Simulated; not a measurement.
# RuNaO2, PBE: a self-consistent calculation at fixed positions

Program: an electronic-structure code (development build), plane waves with its own PAW datasets. The cell is disordered. It was generated, and needn't be a real material.

## Input

Lengths are in Å, energies in eV and positions fractional. Keys for the starting density, mixing and convergence are left out.

```yaml
crystal:
  lattice:
    - [4.185895, 0.026538, 0.440641]
    - [0.291224, 2.730468, -0.043236]
    - [0.001118, 0.739231, 3.843919]
  atoms:
    - { symbol: Ru, position: [0.563556, 0.415969, 0.002456] }
    - { symbol: Na, position: [0.008744, 0.766748, 0.307944] }
    - { symbol: O, position: [0.492413, 0.644614, 0.482923] }
    - { symbol: O, position: [0.158564, 0.283989, 0.787738] }
kpoints:
  mp_grid: { grid: [4, 7, 5], shift: [0.0, 0.5, 0.5] }
magnetization:
  spin_polarized: false
scf:
  occupations: { method: fermi_dirac }
  lower_state_search: "off"
hamiltonian:
  pseudopotentials: { kind: paw }
  xc: pbe
basis:
  ecutwfc: 420
```

## Result

- Free energy: -8494.8599 eV per cell, -2123.7150 eV per atom (its zero depends on the PAW datasets)
- Energy extrapolated to zero smearing: -8494.8003 eV per cell
- Valence electrons: 37
- k-points at the start of the run: 71
- Spin: not polarised

Electrons near each atom are the smooth valence density's integral over a sphere (radii in Å: Ru 1.40, Na 1.40, O 0.95). The spheres may overlap, only waves up to 11 Å⁻¹ are summed, and the values aren't ionic charges.

| Atom | Electrons |
|---|---|
| Ru 1 | 15.10 |
| Na 2 | 8.80 |
| O 3 | 5.57 |
| O 4 | 5.49 |

Long-wave Fourier components of the smooth valence density, as the integral over the cell of the density times exp(-iG·r), in electrons:

| h k l | d, Å | Re | Im |
|---|---|---|---|
| 1 0 0 | 4.168 | -5.89 | -0.31 |
| 0 0 1 | 3.841 | 5.13 | -2.63 |
| 1 0 1 | 2.956 | -2.93 | 0.00 |
| 1 0 -1 | 2.709 | -8.70 | 6.04 |
| 0 1 0 | 2.693 | -10.0 | 1.31 |
| 0 1 1 | 2.396 | 4.63 | -10.6 |
| 1 1 0 | 2.366 | 7.24 | 2.80 |
| 1 1 1 | 2.213 | 9.74 | -3.12 |
| 1 -1 0 | 2.171 | 8.38 | -5.85 |
| 2 0 0 | 2.084 | 11.5 | -7.67 |
| 0 1 -1 | 2.054 | -11.8 | -7.23 |
| 1 -1 -1 | 1.963 | 8.80 | -5.87 |
| 0 0 2 | 1.921 | 2.00 | 5.16 |
| 2 0 1 | 1.902 | 0.90 | -10.7 |

This state isn't known to be the ground state.
